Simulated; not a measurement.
# TbAl, PBE: a self-consistent calculation at fixed positions

Program: an electronic-structure code (development build), plane waves with its own PAW datasets. The cell is a known structure type with other elements put in, at an estimated volume. It was generated, and needn't be a real material.

## Input

Lengths are in Å, energies in eV and positions fractional. Keys for the starting density, mixing and convergence are left out.

```yaml
crystal:
  lattice:
    - [0.0, 2.8059, 2.8059]
    - [2.8059, 0.0, 2.8059]
    - [2.8059, 2.8059, 0.0]
  atoms:
    - { symbol: Tb, position: [0.0, 0.0, 0.0] }
    - { symbol: Al, position: [0.5, 0.5, 0.5] }
kpoints:
  mp_grid: { grid: [6, 6, 6], shift: [0.0, 0.0, 0.0] }
magnetization:
  spin_polarized: false
scf:
  occupations: { method: fermi_dirac, width: 0.0912 }
  lower_state_search: "off"
hamiltonian:
  pseudopotentials: { kind: paw }
  xc: pbe
basis:
  ecutwfc: 420
```

## Result

- Free energy: -10475.3695 eV per cell, -5237.6848 eV per atom (its zero depends on the PAW datasets)
- Energy extrapolated to zero smearing: -10475.0203 eV per cell
- Valence electrons: 22
- k-points at the start of the run: 16
- Spin: not polarised

Electrons near each atom are the smooth valence density's integral over a sphere (radii in Å: Tb 1.40, Al 1.40). The spheres may overlap, only waves up to 11 Å⁻¹ are summed, and the values aren't ionic charges.

| Atom | Electrons |
|---|---|
| Tb 1 | 17.03 |
| Al 2 | 2.21 |

Long-wave Fourier components of the smooth valence density, as its integral over the cell times exp(-iG·r), in electrons:

| h k l | d, Å | Re | Im |
|---|---|---|---|
| 0 0 1 | 3.240 | 11.6 | 0.00 |
| 0 1 0 | 3.240 | 11.6 | 0.00 |
| 1 0 0 | 3.240 | 11.6 | 0.00 |
| 1 1 1 | 3.240 | 11.6 | 0.00 |
| 0 1 1 | 2.806 | 11.3 | 0.00 |
| 1 0 1 | 2.806 | 11.3 | 0.00 |
| 1 1 0 | 2.806 | 11.3 | 0.00 |
| 0 1 -1 | 1.984 | 7.55 | 0.00 |
| 1 0 -1 | 1.984 | 7.55 | 0.00 |
| 1 1 2 | 1.984 | 7.55 | 0.00 |
| 1 2 1 | 1.984 | 7.55 | 0.00 |
| 1 -1 0 | 1.984 | 7.55 | 0.00 |
| 2 1 1 | 1.984 | 7.55 | 0.00 |
| 0 1 2 | 1.692 | 6.10 | 0.00 |

This state isn't known to be the ground state.
